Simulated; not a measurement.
# LaYbSe2, HSE06: a self-consistent calculation at fixed positions

Program: an electronic-structure code (development build), plane waves with its own PAW datasets. The cell is a known structure type with other elements put in, then strained and with its atoms displaced. It was generated, and needn't be a real material.

## Input

Lengths are in Å, energies in eV and positions fractional. Keys for the starting density, mixing and convergence are left out.

```yaml
crystal:
  lattice:
    - [2.095858, 3.504785, 0.023128]
    - [-2.052354, 3.479668, 0.039513]
    - [-2.097009, 1.218071, 7.582708]
  atoms:
    - { symbol: La, position: [0.512154, 0.993726, 0.530934] }
    - { symbol: Yb, position: [0.949648, 0.044639, 0.025502] }
    - { symbol: Se, position: [0.255405, 0.451507, 0.799488] }
    - { symbol: Se, position: [0.730154, 0.526938, 0.199949] }
kpoints:
  mp_grid: { grid: [3, 3, 1], shift: [0, 0, 0] }
magnetization:
  spin_polarized: false
scf:
  occupations: { method: fermi_dirac }
hamiltonian:
  pseudopotentials: { kind: paw }
  xc: hse06
basis:
  ecutwfc: 420
```

## Result

The hybrid ran on the mesh above. Its free energy and density were then corrected to a 5×5×3 mesh, by adding the change that a PBE run showed between the two meshes.

- Free energy: -30996.7121 eV per cell, -7749.1780 eV per atom (its zero depends on the PAW datasets)
- Valence electrons: 67
- k-points at the start of the run: 5
- Spin: not polarised

Electrons near each atom are the smooth valence density's integral over a sphere (radii in Å: La 1.40, Yb 1.40, Se 1.40). The spheres may overlap, only waves up to 11 Å⁻¹ are summed, and the values aren't ionic charges.

| Atom | Electrons |
|---|---|
| La 1 | 8.10 |
| Yb 2 | 22.28 |
| Se 3 | 15.16 |
| Se 4 | 15.22 |

Long-wave Fourier components of the smooth valence density, as its integral over the cell times exp(-iG·r), in electrons:

| h k l | d, Å | Re | Im |
|---|---|---|---|
| 0 0 1 | 7.563 | 22.4 | -1.80 |
| 0 0 2 | 3.781 | 2.43 | -8.09 |
| 1 0 0 | 3.543 | 10.2 | 5.96 |
| 0 1 1 | 3.513 | 9.50 | -7.01 |
| 1 1 0 | 3.442 | 9.29 | 0.36 |
| 1 0 -1 | 3.417 | -2.48 | 7.73 |
| 0 1 0 | 3.370 | -1.14 | -6.27 |
| 1 1 1 | 3.354 | -1.04 | -5.92 |
| 1 0 1 | 3.034 | 40.7 | 2.48 |
| 0 1 2 | 3.029 | 37.8 | -9.32 |
| 1 1 -1 | 2.950 | 38.9 | 5.91 |
| 1 0 -2 | 2.811 | -1.39 | 7.97 |
| 1 1 2 | 2.791 | 2.80 | -4.13 |
| 0 1 -1 | 2.773 | 1.57 | -3.42 |

This state isn't known to be the ground state.
